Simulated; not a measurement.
# TbSe, PBE: a self-consistent calculation at fixed positions

Program: an electronic-structure code (development build), plane waves with its own PAW datasets. The cell is a known structure type with other elements put in, then strained and with its atoms displaced. It was generated, and needn't be a real material.

## Input

Lengths are in Å, energies in eV and positions fractional. Keys for the starting density, mixing and convergence are left out.

```yaml
crystal:
  lattice:
    - [3.793244, 0.020026, -0.05864]
    - [0.020026, 3.788888, -0.001113]
    - [-0.05864, -0.001113, 3.76644]
  atoms:
    - { symbol: Tb, position: [0.093025, 0.966292, 0.950077] }
    - { symbol: Se, position: [0.476397, 0.403482, 0.485388] }
kpoints:
  mp_grid: { grid: [5, 5, 5], shift: [0.5, 0.0, 0.5] }
magnetization:
  spin_polarized: false
scf:
  occupations: { method: fermi_dirac }
  lower_state_search: "off"
hamiltonian:
  pseudopotentials: { kind: paw }
  xc: pbe
basis:
  ecutwfc: 420
```

## Result

- Free energy: -15410.9891 eV per cell, -7705.4945 eV per atom (its zero depends on the PAW datasets)
- Energy extrapolated to zero smearing: -15410.5552 eV per cell
- Valence electrons: 35
- k-points at the start of the run: 63
- Spin: not polarised

Electrons near each atom are the smooth valence density's integral over a sphere (radii in Å: Tb 1.40, Se 1.40). The spheres may overlap, only waves up to 11 Å⁻¹ are summed, and the values aren't ionic charges.

| Atom | Electrons |
|---|---|
| Tb 1 | 16.86 |
| Se 2 | 15.08 |

Long-wave Fourier components of the smooth valence density, as its integral over the cell times exp(-iG·r), in electrons:

| h k l | d, Å | Re | Im |
|---|---|---|---|
| 1 0 0 | 3.792 | -1.04 | -9.41 |
| 0 1 0 | 3.789 | 3.01 | -4.30 |
| 0 0 1 | 3.765 | 0.45 | 3.05 |
| 1 0 -1 | 2.714 | 16.9 | -7.89 |
| 1 1 0 | 2.694 | 17.4 | 3.01 |
| 0 1 -1 | 2.671 | 19.3 | 3.86 |
| 0 1 1 | 2.670 | 16.9 | 11.8 |
| 1 -1 0 | 2.666 | 16.5 | -12.1 |
| 1 0 1 | 2.631 | 19.8 | -0.46 |
| 1 1 -1 | 2.215 | 0.25 | -10.8 |
| 1 -1 -1 | 2.198 | -3.26 | -3.49 |
| 1 1 1 | 2.168 | 3.17 | -6.73 |
| 1 -1 1 | 2.154 | -0.10 | -1.04 |
| 2 0 0 | 1.896 | 9.82 | -4.51 |

This state isn't known to be the ground state.
